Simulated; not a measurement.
# PrHg2, a composed functional: a self-consistent calculation at fixed positions

Program: an electronic-structure code (development build), plane waves with its own PAW datasets. The cell is a known structure type with other elements put in, at an estimated volume. It was generated, and needn't be a real material.

## Input

Lengths are in Å, energies in eV and positions fractional. Keys for the starting density, mixing and convergence are left out.

```yaml
crystal:
  lattice:
    - [0.0, 3.375555, 3.375555]
    - [3.375555, 0.0, 3.375555]
    - [3.375555, 3.375555, 0.0]
  atoms:
    - { symbol: Pr, position: [0.0, 0.0, 0.0] }
    - { symbol: Hg, position: [0.25, 0.25, 0.25] }
    - { symbol: Hg, position: [0.75, 0.75, 0.75] }
kpoints:
  mp_grid: { grid: [3, 3, 3], shift: [0, 0, 0] }
magnetization:
  spin_polarized: false
scf:
  occupations: { method: fermi_dirac }
hamiltonian:
  pseudopotentials: { kind: paw }
  xc:
    exchange: pbe
    correlation: pbe
    exx: { coeff: 0.499, omega: 0.114 }
basis:
  ecutwfc: 420
```

## Result

The hybrid ran on the mesh above. Its free energy and density were then corrected to a 5×5×5 mesh, by adding the change that a PBE run showed between the two meshes.

- Free energy: -34579.3581 eV per cell, -11526.4527 eV per atom (its zero depends on the PAW datasets)
- Valence electrons: 53
- k-points at the start of the run: 4
- Spin: not polarised

Electrons near each atom are the smooth valence density's integral over a sphere (radii in Å: Pr 1.40, Hg 1.40). The spheres may overlap, only waves up to 11 Å⁻¹ are summed, and the values aren't ionic charges.

| Atom | Electrons |
|---|---|
| Pr 1 | 10.55 |
| Hg 2 | 18.77 |
| Hg 3 | 18.77 |

Long-wave Fourier components of the smooth valence density, as its integral over the cell times exp(-iG·r), in electrons:

| h k l | d, Å | Re | Im |
|---|---|---|---|
| 0 0 1 | 3.898 | 7.45 | 0.00 |
| 0 1 0 | 3.898 | 7.45 | 0.00 |
| 1 0 0 | 3.898 | 7.45 | 0.00 |
| 1 1 1 | 3.898 | 7.45 | 0.00 |
| 0 1 1 | 3.376 | -20.9 | 0.00 |
| 1 0 1 | 3.376 | -20.9 | 0.00 |
| 1 1 0 | 3.376 | -20.9 | 0.00 |
| 0 1 -1 | 2.387 | 23.6 | 0.00 |
| 1 0 -1 | 2.387 | 23.6 | 0.00 |
| 1 1 2 | 2.387 | 23.6 | 0.00 |
| 1 2 1 | 2.387 | 23.6 | 0.00 |
| 1 -1 0 | 2.387 | 23.6 | 0.00 |
| 2 1 1 | 2.387 | 23.6 | 0.00 |
| 0 1 2 | 2.035 | 2.44 | 0.00 |

This state isn't known to be the ground state.
